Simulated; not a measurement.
# Ni4O4Al4, PBE +U: a self-consistent calculation at fixed positions

Program: an electronic-structure code (development build), plane waves with its own PAW datasets. The cell is a known structure type with other elements put in, at an estimated volume. It was generated, and needn't be a real material.

## Input

Lengths are in Å, energies in eV and positions fractional. Keys for the starting density, mixing and convergence are left out.

```yaml
crystal:
  lattice:
    - [3.34901704, 0.0, 0.0]
    - [0.0, 2.947135, 0.0]
    - [0.0, 0.0, 13.66398954]
  atoms:
    - { symbol: Ni, position: [0.0, 0.5, 0.0485], spin: 2.0 }
    - { symbol: Ni, position: [0.0, 0.5, 0.5485], spin: -2.0 }
    - { symbol: Ni, position: [0.5, 0.0, 0.4515], spin: 2.0 }
    - { symbol: Ni, position: [0.5, 0.0, 0.9515], spin: -2.0 }
    - { symbol: O, position: [0.0, 0.0, 0.4585] }
    - { symbol: O, position: [0.0, 0.0, 0.9585] }
    - { symbol: O, position: [0.5, 0.5, 0.0415] }
    - { symbol: O, position: [0.5, 0.5, 0.5415] }
    - { symbol: Al, position: [0.0, 0.0, 0.1525] }
    - { symbol: Al, position: [0.0, 0.0, 0.6525] }
    - { symbol: Al, position: [0.5, 0.5, 0.3475] }
    - { symbol: Al, position: [0.5, 0.5, 0.8475] }
kpoints:
  mp_grid: { grid: [5, 6, 2], shift: [0.0, 0.0, 0.0] }
magnetization:
  spin_polarized: true
scf:
  occupations: { method: fermi_dirac, width: 0.119 }
hamiltonian:
  pseudopotentials: { kind: paw }
  xc: pbe
  hubbard:
    projectors: all-electron-ortho-atomic
    sites: [{ species: Ni, l: d, u_eff: 5.07 }]
basis:
  ecutwfc: 420
```

## Result

- Free energy: -27752.5163 eV per cell, -2312.7097 eV per atom (its zero depends on the PAW datasets)
- Energy extrapolated to zero smearing: -27752.4090 eV per cell
- Valence electrons: 108
- k-points at the start of the run: 32 (the crystal's symmetry wasn't imposed)
- Spin: collinear
- Total spin moment of the cell: about 0.0 μB

Electrons near each atom are the smooth valence density's integral over a sphere (radii in Å: Ni 1.38, O 0.95, Al 1.40). The spheres may overlap, only waves up to 11 Å⁻¹ are summed, and the values aren't ionic charges. The spin moments are the program's own, from other spheres that don't overlap.

| Atom | Electrons | Spin moment, μB |
|---|---|---|
| Ni 1 | 20.32 | 0.20 |
| Ni 2 | 20.32 | -0.20 |
| Ni 3 | 20.32 | -0.20 |
| Ni 4 | 20.32 | 0.20 |
| O 5 | 6.02 | -0.01 |
| O 6 | 6.02 | 0.01 |
| O 7 | 6.02 | 0.01 |
| O 8 | 6.02 | -0.01 |
| Al 9 | 2.57 | 0.00 |
| Al 10 | 2.57 | 0.00 |
| Al 11 | 2.57 | 0.00 |
| Al 12 | 2.57 | 0.00 |

Long-wave Fourier components of the smooth valence density, as its integral over the cell times exp(-iG·r), in electrons:

| h k l | d, Å | Re | Im |
|---|---|---|---|
| 0 0 2 | 6.832 | 72.2 | 0.00 |
| 0 0 4 | 3.416 | 26.5 | 0.00 |
| 1 0 2 | 3.007 | 0.00 | -24.9 |
| 1 0 -2 | 3.007 | 0.00 | 24.9 |
| 0 1 2 | 2.706 | 0.00 | 37.3 |
| 0 1 -2 | 2.706 | 0.00 | -37.3 |
| 1 0 4 | 2.391 | 0.00 | -32.5 |
| 1 0 -4 | 2.391 | 0.00 | 32.5 |
| 0 0 6 | 2.277 | -12.6 | 0.00 |
| 0 1 4 | 2.231 | 0.00 | 54.5 |
| 0 1 -4 | 2.231 | 0.00 | -54.5 |
| 1 1 0 | 2.212 | -32.0 | 0.00 |
| 1 -1 0 | 2.212 | -32.0 | 0.00 |
| 1 1 2 | 2.105 | -24.5 | 0.00 |

This state isn't known to be the ground state.
